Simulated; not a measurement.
# Pb3O8Ni2, a composed functional: a self-consistent calculation at fixed positions

Program: an electronic-structure code (development build), plane waves with its own PAW datasets. The cell is a known structure type with other elements put in, at an estimated volume. It was generated, and needn't be a real material.

## Input

Lengths are in Å, energies in eV and positions fractional. Keys for the starting density, mixing and convergence are left out.

```yaml
crystal:
  lattice:
    - [2.32753152, -2.24530752, -4.9981489]
    - [0.0, 3.23401203, -4.9981489]
    - [5.28577207, 2.24530752, 4.9981489]
  atoms:
    - { symbol: Pb, position: [0.0, 0.0, 0.0] }
    - { symbol: O, position: [0.335, 0.335, 0.005] }
    - { symbol: O, position: [0.665, 0.665, 0.995] }
    - { symbol: O, position: [0.282, 0.282, 0.314] }
    - { symbol: O, position: [0.75, 0.282, 0.314] }
    - { symbol: O, position: [0.282, 0.75, 0.314] }
    - { symbol: O, position: [0.718, 0.718, 0.686] }
    - { symbol: O, position: [0.718, 0.25, 0.686] }
    - { symbol: O, position: [0.25, 0.718, 0.686] }
    - { symbol: Pb, position: [0.208, 0.208, 0.624] }
    - { symbol: Pb, position: [0.792, 0.792, 0.376] }
    - { symbol: Ni, position: [0.412, 0.412, 0.236] }
    - { symbol: Ni, position: [0.588, 0.588, 0.764] }
kpoints:
  mp_grid: { grid: [4, 4, 3], shift: [0.0, 0.0, 0.0] }
magnetization:
  spin_polarized: false
scf:
  occupations: { method: methfessel_paxton, width: 0.0198 }
  lower_state_search: "off"
hamiltonian:
  pseudopotentials: { kind: paw }
  xc: { exchange: r2scan, correlation: pbesol }
basis:
  ecutwfc: 500
```

## Result

- Free energy: -52050.3160 eV per cell, -4003.8705 eV per atom (its zero depends on the PAW datasets)
- Energy extrapolated to zero smearing: -52050.3161 eV per cell
- Valence electrons: 126
- k-points at the start of the run: 17
- Spin: not polarised

Electrons near each atom are the smooth valence density's integral over a sphere (radii in Å: Pb 1.40, O 0.95, Ni 1.38). The spheres may overlap, only waves up to 11 Å⁻¹ are summed, and the values aren't ionic charges.

| Atom | Electrons |
|---|---|
| Pb 1 | 11.62 |
| O 2 | 5.74 |
| O 3 | 5.74 |
| O 4 | 5.62 |
| O 5 | 5.62 |
| O 6 | 5.62 |
| O 7 | 5.62 |
| O 8 | 5.62 |
| O 9 | 5.62 |
| Pb 10 | 11.63 |
| Pb 11 | 11.63 |
| Ni 12 | 20.41 |
| Ni 13 | 20.41 |

Long-wave Fourier components of the smooth valence density, as its integral over the cell times exp(-iG·r), in electrons:

| h k l | d, Å | Re | Im |
|---|---|---|---|
| 0 0 1 | 6.793 | -4.13 | 0.00 |
| 0 1 0 | 4.998 | -20.7 | 0.00 |
| 1 1 -1 | 4.998 | -20.7 | 0.00 |
| 1 0 0 | 4.998 | -20.7 | 0.00 |
| 0 1 -1 | 4.600 | 12.5 | 0.00 |
| 1 0 -1 | 4.600 | 12.5 | 0.00 |
| 1 1 0 | 4.600 | 12.5 | 0.00 |
| 0 1 1 | 3.624 | -12.4 | 0.00 |
| 1 1 -2 | 3.624 | -12.4 | 0.00 |
| 1 0 1 | 3.624 | -12.4 | 0.00 |
| 0 0 2 | 3.397 | -29.5 | 0.00 |
| 0 1 -2 | 3.197 | 40.4 | 0.00 |
| 1 0 -2 | 3.197 | 40.4 | 0.00 |
| 1 1 1 | 3.197 | 40.4 | 0.00 |

This state isn't known to be the ground state.
